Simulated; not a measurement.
# PbPd2Y, PBE: a self-consistent calculation at fixed positions

Program: an electronic-structure code (development build), plane waves with its own PAW datasets. The cell matches entry 1523930 of the Crystallography Open Database, at 1.037 times its volume per atom.

## Input

Lengths are in Å, energies in eV and positions fractional. Keys for the starting density, mixing and convergence are left out.

```yaml
crystal:
  lattice:
    - [0.0, 3.43447084, 3.43447084]
    - [3.43447084, 0.0, 3.43447084]
    - [3.43447084, 3.43447084, 0.0]
  atoms:
    - { symbol: Pb, position: [0.0, 0.0, 0.0] }
    - { symbol: Pd, position: [0.25, 0.25, 0.25], spin: 1, spin_axis: [0.34537, 0.54283, 0.76554] }
    - { symbol: Pd, position: [0.75, 0.75, 0.75], spin: 1, spin_axis: [-0.52923, -0.66111, 0.53184] }
    - { symbol: "Y", position: [0.5, 0.5, 0.5] }
kpoints:
  mp_grid: { grid: [5, 5, 5], shift: [0.0, 0.0, 0.0] }
magnetization:
  noncollinear: true
  spin_orbit: false
scf:
  occupations: { method: gaussian, width: 0.1649 }
hamiltonian:
  pseudopotentials: { kind: paw }
  xc: pbe
basis:
  ecutwfc: 420
```

## Result

- Free energy: -29703.5619 eV per cell, -7425.8905 eV per atom (its zero depends on the PAW datasets)
- Energy extrapolated to zero smearing: -29703.5507 eV per cell
- Valence electrons: 61
- k-points at the start of the run: 10
- Spin: spinor wavefunctions, with every site's spin moment under 0.01 μB

Electrons near each atom are the smooth valence density's integral over a sphere (radii in Å: Pb 1.40, Pd 1.40, Y 1.40). The spheres may overlap, only waves up to 11 Å⁻¹ are summed, and the values aren't ionic charges.

| Atom | Electrons |
|---|---|
| Pb 1 | 12.13 |
| Pd 2 | 17.29 |
| Pd 3 | 17.29 |
| Y 4 | 8.91 |

Long-wave Fourier components of the smooth valence density, as its integral over the cell times exp(-iG·r), in electrons:

| h k l | d, Å | Re | Im |
|---|---|---|---|
| 0 0 1 | 3.966 | 2.67 | 0.00 |
| 0 1 0 | 3.966 | 2.67 | 0.00 |
| 1 0 0 | 3.966 | 2.67 | 0.00 |
| 1 1 1 | 3.966 | 2.67 | 0.00 |
| 0 1 1 | 3.434 | -11.2 | 0.00 |
| 1 0 1 | 3.434 | -11.2 | 0.00 |
| 1 1 0 | 3.434 | -11.2 | 0.00 |
| 0 1 -1 | 2.429 | 28.8 | 0.00 |
| 1 0 -1 | 2.429 | 28.8 | 0.00 |
| 1 1 2 | 2.429 | 28.8 | 0.00 |
| 1 2 1 | 2.429 | 28.8 | 0.00 |
| 1 -1 0 | 2.429 | 28.8 | 0.00 |
| 2 1 1 | 2.429 | 28.8 | 0.00 |
| 0 1 2 | 2.071 | 1.48 | 0.00 |

This state isn't known to be the ground state.
